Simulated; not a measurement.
# Ru4O8Zn2, a composed functional: a self-consistent calculation at fixed positions

Program: an electronic-structure code (development build), plane waves with its own PAW datasets. The cell is a known structure type with other elements put in, at an estimated volume. It was generated, and needn't be a real material.

## Input

Lengths are in Å, energies in eV and positions fractional. Keys for the starting density, mixing and convergence are left out.

```yaml
crystal:
  lattice:
    - [0.0, 4.330062, 4.330062]
    - [4.330062, 0.0, 4.330062]
    - [4.330062, 4.330062, 0.0]
  atoms:
    - { symbol: Ru, position: [0.625, 0.625, 0.625] }
    - { symbol: Ru, position: [0.125, 0.625, 0.625] }
    - { symbol: Ru, position: [0.625, 0.625, 0.125] }
    - { symbol: Ru, position: [0.625, 0.125, 0.625] }
    - { symbol: O, position: [0.38, 0.38, 0.38] }
    - { symbol: O, position: [0.39, 0.87, 0.87] }
    - { symbol: O, position: [0.38, 0.38, 0.86] }
    - { symbol: O, position: [0.87, 0.39, 0.87] }
    - { symbol: O, position: [0.86, 0.38, 0.38] }
    - { symbol: O, position: [0.87, 0.87, 0.87] }
    - { symbol: O, position: [0.38, 0.86, 0.38] }
    - { symbol: O, position: [0.87, 0.87, 0.39] }
    - { symbol: Zn, position: [0.0, 0.0, 0.0] }
    - { symbol: Zn, position: [0.25, 0.25, 0.25] }
kpoints:
  mp_grid: { grid: [4, 4, 4], shift: [0.0, 0.0, 0.0] }
magnetization:
  spin_polarized: false
scf:
  occupations: { method: fermi_dirac }
  lower_state_search: "off"
hamiltonian:
  pseudopotentials: { kind: paw }
  xc:
    exchange: { pbe: { weight: 1.0, kappa: 1.275, mu: 0.2348 } }
    correlation: pbe
basis:
  ecutwfc: 420
```

## Result

- Free energy: -34795.4286 eV per cell, -2485.3878 eV per atom (its zero depends on the PAW datasets)
- Energy extrapolated to zero smearing: -34795.1436 eV per cell
- Valence electrons: 136
- k-points at the start of the run: 8
- Spin: not polarised

Electrons near each atom are the smooth valence density's integral over a sphere (radii in Å: Ru 1.40, O 0.95, Zn 1.40). The spheres may overlap, only waves up to 11 Å⁻¹ are summed, and the values aren't ionic charges.

| Atom | Electrons |
|---|---|
| Ru 1 | 15.18 |
| Ru 2 | 15.18 |
| Ru 3 | 15.18 |
| Ru 4 | 15.18 |
| O 5 | 5.68 |
| O 6 | 5.68 |
| O 7 | 5.68 |
| O 8 | 5.68 |
| O 9 | 5.68 |
| O 10 | 5.68 |
| O 11 | 5.68 |
| O 12 | 5.68 |
| Zn 13 | 11.89 |
| Zn 14 | 11.89 |

Long-wave Fourier components of the smooth valence density, as its integral over the cell times exp(-iG·r), in electrons:

| h k l | d, Å | Re | Im |
|---|---|---|---|
| 0 0 1 | 5.000 | -9.60 | 9.60 |
| 0 1 0 | 5.000 | -9.60 | 9.60 |
| 1 0 0 | 5.000 | -9.60 | 9.60 |
| 1 1 1 | 5.000 | -9.60 | -9.60 |
| 0 1 -1 | 3.062 | 17.1 | 0.00 |
| 1 0 -1 | 3.062 | 17.1 | 0.00 |
| 1 1 2 | 3.062 | 17.1 | 0.00 |
| 1 2 1 | 3.062 | 17.1 | 0.00 |
| 1 -1 0 | 3.062 | 17.1 | 0.00 |
| 2 1 1 | 3.062 | 17.1 | 0.00 |
| 0 1 2 | 2.611 | 19.3 | 19.3 |
| 0 2 1 | 2.611 | 19.3 | 19.3 |
| 1 0 2 | 2.611 | 19.3 | 19.3 |
| 1 1 -1 | 2.611 | 19.3 | -19.3 |

This state isn't known to be the ground state.
